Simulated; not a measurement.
# HfK2F6, a composed functional: a self-consistent calculation at fixed positions

Program: an electronic-structure code (development build), plane waves with its own PAW datasets. The cell is a known structure type with other elements put in, at an estimated volume. It was generated, and needn't be a real material.

## Input

Lengths are in Å, energies in eV and positions fractional. Keys for the starting density, mixing and convergence are left out.

```yaml
crystal:
  lattice:
    - [3.113425, 5.392608, 0.0]
    - [-3.113425, 5.392608, 0.0]
    - [0.0, 0.0, 4.87234]
  atoms:
    - { symbol: Hf, position: [0.0, 0.0, 0.0] }
    - { symbol: K, position: [0.3333, 0.3334, 0.692] }
    - { symbol: K, position: [0.6667, 0.6666, 0.308] }
    - { symbol: F, position: [0.16, 0.68, 0.198] }
    - { symbol: F, position: [0.16, 0.16, 0.198] }
    - { symbol: F, position: [0.68, 0.16, 0.198] }
    - { symbol: F, position: [0.84, 0.32, 0.802] }
    - { symbol: F, position: [0.32, 0.84, 0.802] }
    - { symbol: F, position: [0.84, 0.84, 0.802] }
kpoints:
  mp_grid: { grid: [4, 4, 4], shift: [0.0, 0.0, 0.5] }
magnetization:
  spin_polarized: false
scf:
  occupations: { method: fermi_dirac, width: 0.0467 }
  lower_state_search: "off"
hamiltonian:
  pseudopotentials: { kind: paw }
  xc: { exchange: r2scan, correlation: pbesol }
basis:
  ecutwfc: 500
```

## Result

- Free energy: -23719.7198 eV per cell, -2635.5244 eV per atom (its zero depends on the PAW datasets)
- Energy extrapolated to zero smearing: -23719.7198 eV per cell
- Valence electrons: 86
- k-points at the start of the run: 20
- Spin: not polarised

Electrons near each atom are the smooth valence density's integral over a sphere (radii in Å: Hf 1.40, K 1.40, F 0.96). The spheres may overlap, only waves up to 11 Å⁻¹ are summed, and the values aren't ionic charges.

| Atom | Electrons |
|---|---|
| Hf 1 | 24.69 |
| K 2 | 7.78 |
| K 3 | 7.78 |
| F 4 | 6.79 |
| F 5 | 6.79 |
| F 6 | 6.79 |
| F 7 | 6.79 |
| F 8 | 6.79 |
| F 9 | 6.79 |

Long-wave Fourier components of the smooth valence density, as the integral over the cell of the density times exp(-iG·r), in electrons:

| h k l | d, Å | Re | Im |
|---|---|---|---|
| 0 1 0 | 5.393 | 23.5 | 0.00 |
| 1 1 0 | 5.393 | 23.5 | 0.00 |
| 1 0 0 | 5.393 | 23.5 | 0.00 |
| 0 0 1 | 4.872 | 29.2 | 0.00 |
| 0 1 1 | 3.615 | 24.2 | 0.00 |
| 0 1 -1 | 3.615 | 23.3 | 0.00 |
| 1 1 1 | 3.615 | 23.3 | 0.00 |
| 1 1 -1 | 3.615 | 24.2 | 0.00 |
| 1 0 1 | 3.615 | 24.2 | 0.00 |
| 1 0 -1 | 3.615 | 23.3 | 0.00 |
| 1 2 0 | 3.113 | 16.9 | 0.00 |
| 1 -1 0 | 3.113 | 16.9 | 0.00 |
| 2 1 0 | 3.113 | 16.9 | 0.00 |
| 0 2 0 | 2.696 | -4.03 | 0.00 |

This state isn't known to be the ground state.
